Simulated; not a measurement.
# Ta2O7SrLi2, LDA: a self-consistent calculation at fixed positions

Program: an electronic-structure code (development build), plane waves with its own PAW datasets. The cell is a slab in vacuum. It was generated, and needn't be a real material.

## Input

Lengths are in Å, energies in eV and positions fractional. Keys for the starting density, mixing and convergence are left out.

```yaml
crystal:
  lattice:
    - [3.913075, 0.0, 0.0]
    - [-0.026957, 3.921897, 0.0]
    - [0.0, 0.0, 24.33153839]
  atoms:
    - { symbol: Ta, position: [0.696867, 0.636353, 0.52158285] }
    - { symbol: Ta, position: [0.701293, 0.674184, 0.34934084] }
    - { symbol: O, position: [0.665383, 0.651891, 0.60035628] }
    - { symbol: O, position: [0.16148, 0.181591, 0.65065916] }
    - { symbol: O, position: [0.663526, 0.153368, 0.35776464] }
    - { symbol: O, position: [0.204396, 0.630773, 0.36140539] }
    - { symbol: O, position: [0.643772, 0.168624, 0.51538018] }
    - { symbol: O, position: [0.149967, 0.642317, 0.51231319] }
    - { symbol: Sr, position: [0.170427, 0.16185, 0.43365711] }
    - { symbol: O, position: [0.651785, 0.67048, 0.44188619] }
    - { symbol: Li, position: [0.181794, 0.640692, 0.6191451] }
    - { symbol: Li, position: [0.675477, 0.155239, 0.62483747] }
kpoints:
  mp_grid: { grid: [5, 5, 1], shift: [0.5, 0.0, 0.0] }
magnetization:
  spin_polarized: false
scf:
  occupations: { method: fermi_dirac }
  lower_state_search: "off"
hamiltonian:
  pseudopotentials: { kind: paw }
  xc: lda
efield:
  axis: 3
  dipole_correction: true
  amplitude: -0.188
basis:
  ecutwfc: 420
```

## Result

- Free energy: -27108.7233 eV per cell, -2259.0603 eV per atom (its zero depends on the PAW datasets)
- Energy extrapolated to zero smearing: -27108.5677 eV per cell
- Valence electrons: 84
- k-points at the start of the run: 13
- Spin: not polarised

Electrons near each atom are the smooth valence density's integral over a sphere (radii in Å: Ta 1.40, O 0.95, Sr 1.40, Li 1.40). The spheres may overlap, only waves up to 11 Å⁻¹ are summed, and the values aren't ionic charges.

| Atom | Electrons |
|---|---|
| Ta 1 | 12.50 |
| Ta 2 | 11.62 |
| O 3 | 5.68 |
| O 4 | 5.38 |
| O 5 | 5.76 |
| O 6 | 5.75 |
| O 7 | 5.80 |
| O 8 | 5.84 |
| Sr 9 | 8.09 |
| O 10 | 5.71 |
| Li 11 | 3.34 |
| Li 12 | 3.23 |

Long-wave Fourier components of the smooth valence density, as its integral over the cell times exp(-iG·r), in electrons:

| h k l | d, Å | Re | Im |
|---|---|---|---|
| 0 0 1 | 24.331 | -66.9 | -10.4 |
| 0 0 2 | 12.166 | 28.2 | 11.8 |
| 0 0 3 | 8.111 | 4.98 | -3.59 |
| 0 0 4 | 6.083 | -13.5 | -6.56 |
| 0 0 5 | 4.866 | -0.41 | 10.5 |
| 0 0 6 | 4.055 | 19.0 | -6.49 |
| 0 1 0 | 3.922 | -10.7 | 11.3 |
| 1 0 0 | 3.913 | -6.58 | 13.9 |
| 0 1 1 | 3.872 | 15.0 | -7.64 |
| 0 1 -1 | 3.872 | 3.64 | -12.0 |
| 1 0 1 | 3.863 | 10.7 | -8.70 |
| 1 0 -1 | 3.863 | 0.59 | -14.7 |
| 0 1 2 | 3.733 | -10.8 | 5.24 |
| 0 1 -2 | 3.733 | -1.29 | 7.21 |

This state isn't known to be the ground state.
